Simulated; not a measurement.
# Si2Bi2, PBE: a self-consistent calculation at fixed positions

Program: an electronic-structure code (development build), plane waves with its own PAW datasets. The cell is a known structure type with other elements put in, at an estimated volume. It was generated, and needn't be a real material.

## Input

Lengths are in Å, energies in eV and positions fractional. Keys for the starting density, mixing and convergence are left out.

```yaml
crystal:
  lattice:
    - [1.994038, 3.45377, 0.0]
    - [-1.994038, 3.45377, 0.0]
    - [0.0, 0.0, 6.544801]
  atoms:
    - { symbol: Si, position: [0.66667, 0.66666, 0.0] }
    - { symbol: Si, position: [0.33334, 0.33333, 0.5] }
    - { symbol: Bi, position: [0.66667, 0.66666, 0.375] }
    - { symbol: Bi, position: [0.33334, 0.33333, 0.875] }
kpoints:
  mp_grid: { grid: [5, 5, 3], shift: [0.0, 0.0, 0.5] }
magnetization:
  spin_polarized: false
scf:
  occupations: { method: fermi_dirac }
  lower_state_search: "off"
hamiltonian:
  pseudopotentials: { kind: paw }
  xc: pbe
basis:
  ecutwfc: 420
```

## Result

- Free energy: -26059.1191 eV per cell, -6514.7798 eV per atom (its zero depends on the PAW datasets)
- Energy extrapolated to zero smearing: -26059.0931 eV per cell
- Valence electrons: 38
- k-points at the start of the run: 10
- Spin: not polarised

Electrons near each atom are the smooth valence density's integral over a sphere (radii in Å: Si 1.40, Bi 1.40). The spheres may overlap, only waves up to 11 Å⁻¹ are summed, and the values aren't ionic charges.

| Atom | Electrons |
|---|---|
| Si 1 | 3.83 |
| Si 2 | 3.83 |
| Bi 3 | 13.31 |
| Bi 4 | 13.31 |

Long-wave Fourier components of the smooth valence density, as its integral over the cell times exp(-iG·r), in electrons:

| h k l | d, Å | Re | Im |
|---|---|---|---|
| 1 1 0 | 3.454 | -10.6 | 0.00 |
| 0 1 0 | 3.454 | -10.6 | 0.00 |
| 1 0 0 | 3.454 | -10.6 | 0.00 |
| 0 0 2 | 3.272 | 2.80 | 17.3 |
| 1 1 1 | 3.054 | -9.86 | 7.85 |
| 1 1 -1 | 3.054 | 9.86 | 7.85 |
| 0 1 1 | 3.054 | 9.86 | -7.85 |
| 0 1 -1 | 3.054 | -9.86 | -7.85 |
| 1 0 1 | 3.054 | 9.86 | -7.85 |
| 1 0 -1 | 3.054 | -9.86 | -7.85 |
| 1 1 2 | 2.376 | -0.42 | -5.89 |
| 1 1 -2 | 2.376 | -0.42 | 5.89 |
| 0 1 2 | 2.376 | -0.42 | -5.89 |
| 0 1 -2 | 2.376 | -0.42 | 5.89 |

This state isn't known to be the ground state.
